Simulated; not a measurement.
# Ba2WO6Fe, PBEsol: a self-consistent calculation at fixed positions

Program: an electronic-structure code (development build), plane waves with its own PAW datasets. The cell is strained, with displaced atoms. It was generated, and needn't be a real material.

## Input

Lengths are in Å, energies in eV and positions fractional. Keys for the starting density, mixing and convergence are left out.

```yaml
crystal:
  lattice:
    - [0.019723, 3.994368, 3.996401]
    - [4.253923, 0.004515, 4.011609]
    - [4.148701, 3.904354, 0.109737]
  atoms:
    - { symbol: Ba, position: [0.21845, 0.247123, 0.302498] }
    - { symbol: Ba, position: [0.688011, 0.760461, 0.785271] }
    - { symbol: W, position: [0.034823, 0.985931, 0.005443] }
    - { symbol: O, position: [0.771788, 0.207712, 0.218839] }
    - { symbol: O, position: [0.224373, 0.726494, 0.27047] }
    - { symbol: O, position: [0.227271, 0.752829, 0.793809] }
    - { symbol: O, position: [0.756267, 0.227674, 0.799409] }
    - { symbol: O, position: [0.267313, 0.216365, 0.748271] }
    - { symbol: O, position: [0.729315, 0.788268, 0.224892] }
    - { symbol: Fe, position: [0.517763, 0.501974, 0.509554] }
kpoints:
  mp_grid: { grid: [4, 4, 4], shift: [0.0, 0.5, 0.0] }
magnetization:
  spin_polarized: false
scf:
  occupations: { method: fermi_dirac }
  lower_state_search: "off"
hamiltonian:
  pseudopotentials: { kind: paw }
  xc: pbesol
basis:
  ecutwfc: 420
```

## Result

- Free energy: -29801.4994 eV per cell, -2980.1499 eV per atom (its zero depends on the PAW datasets)
- Energy extrapolated to zero smearing: -29801.4063 eV per cell
- Valence electrons: 86
- k-points at the start of the run: 32
- Spin: not polarised

Electrons near each atom are the smooth valence density's integral over a sphere (radii in Å: Ba 1.40, W 1.40, O 0.95, Fe 1.40). The spheres may overlap, only waves up to 11 Å⁻¹ are summed, and the values aren't ionic charges.

| Atom | Electrons |
|---|---|
| Ba 1 | 7.45 |
| Ba 2 | 7.47 |
| W 3 | 14.15 |
| O 4 | 5.74 |
| O 5 | 5.78 |
| O 6 | 5.74 |
| O 7 | 5.71 |
| O 8 | 5.78 |
| O 9 | 5.69 |
| Fe 10 | 15.60 |

Long-wave Fourier components of the smooth valence density, as its integral over the cell times exp(-iG·r), in electrons:

| h k l | d, Å | Re | Im |
|---|---|---|---|
| 1 1 1 | 4.699 | 3.00 | 1.14 |
| 0 1 0 | 4.686 | 0.97 | 1.21 |
| 1 0 0 | 4.670 | -3.43 | -0.83 |
| 0 0 1 | 4.530 | 0.15 | 0.40 |
| 0 1 1 | 4.189 | 23.1 | 1.96 |
| 1 1 0 | 3.947 | 21.8 | -2.18 |
| 1 0 1 | 3.946 | 21.6 | -2.51 |
| 1 2 1 | 2.918 | 16.4 | -4.12 |
| 1 -1 0 | 2.904 | 14.9 | 0.76 |
| 1 1 2 | 2.842 | 15.9 | -2.72 |
| 1 0 -1 | 2.829 | 14.3 | 4.13 |
| 2 1 1 | 2.825 | 14.2 | -4.45 |
| 0 1 -1 | 2.757 | 15.2 | 1.92 |
| 0 2 1 | 2.529 | -6.30 | 1.06 |

This state isn't known to be the ground state.
